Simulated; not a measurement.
# Zr2I6, r2SCANh: a self-consistent calculation at fixed positions

Program: an electronic-structure code (development build), plane waves with its own PAW datasets. The cell matches entry 5910008 of the Crystallography Open Database, at 1.022 times its volume per atom.

## Input

Lengths are in Å, energies in eV and positions fractional. Keys for the starting density, mixing and convergence are left out.

```yaml
crystal:
  lattice:
    - [3.651784, 6.325072, 0.0]
    - [-3.651784, 6.325072, 0.0]
    - [0.0, 0.0, 6.689061]
  atoms:
    - { symbol: Zr, position: [0.0, 0.0, 0.0] }
    - { symbol: Zr, position: [0.0, 0.0, 0.5] }
    - { symbol: I, position: [0.325, 0.675, 0.25] }
    - { symbol: I, position: [0.325, 0.0, 0.75] }
    - { symbol: I, position: [0.0, 0.325, 0.25] }
    - { symbol: I, position: [0.675, 0.325, 0.75] }
    - { symbol: I, position: [0.675, 0.0, 0.25] }
    - { symbol: I, position: [0.0, 0.675, 0.75] }
kpoints:
  mp_grid: { grid: [2, 2, 2], shift: [0, 0, 0] }
magnetization:
  spin_polarized: false
scf:
  occupations: { method: fermi_dirac }
hamiltonian:
  pseudopotentials: { kind: paw }
  xc: r2scanh
basis:
  ecutwfc: 500
```

## Result

The hybrid ran on the mesh above. Its free energy and density were then corrected to a 3×3×3 mesh, by adding the change that an r2SCAN run showed between the two meshes.

- Free energy: -53566.9717 eV per cell, -6695.8715 eV per atom (its zero depends on the PAW datasets)
- Valence electrons: 126
- k-points at the start of the run: 4
- Spin: not polarised

Electrons near each atom are the smooth valence density's integral over a sphere (radii in Å: Zr 1.40, I 1.40). The spheres may overlap, only waves up to 11 Å⁻¹ are summed, and the values aren't ionic charges.

| Atom | Electrons |
|---|---|
| Zr 1 | 9.88 |
| Zr 2 | 9.88 |
| I 3 | 15.14 |
| I 4 | 15.14 |
| I 5 | 15.14 |
| I 6 | 15.14 |
| I 7 | 15.14 |
| I 8 | 15.14 |

Long-wave Fourier components of the smooth valence density, as its integral over the cell times exp(-iG·r), in electrons:

| h k l | d, Å | Re | Im |
|---|---|---|---|
| 1 1 0 | 6.325 | 22.4 | 0.00 |
| 0 1 0 | 6.325 | 22.4 | 0.00 |
| 1 0 0 | 6.325 | 22.4 | 0.00 |
| 1 2 0 | 3.652 | -20.7 | 0.00 |
| 2 1 0 | 3.652 | -20.7 | 0.00 |
| 1 -1 0 | 3.652 | -20.7 | 0.00 |
| 0 0 2 | 3.345 | -53.5 | 0.00 |
| 1 2 1 | 3.205 | 55.3 | 0.00 |
| 1 2 -1 | 3.205 | -55.3 | 0.00 |
| 1 -1 1 | 3.205 | 55.3 | 0.00 |
| 1 -1 -1 | 3.205 | -55.3 | 0.00 |
| 2 1 1 | 3.205 | -55.3 | 0.00 |
| 2 1 -1 | 3.205 | 55.3 | 0.00 |
| 2 2 0 | 3.163 | 8.61 | 0.00 |

This state isn't known to be the ground state.
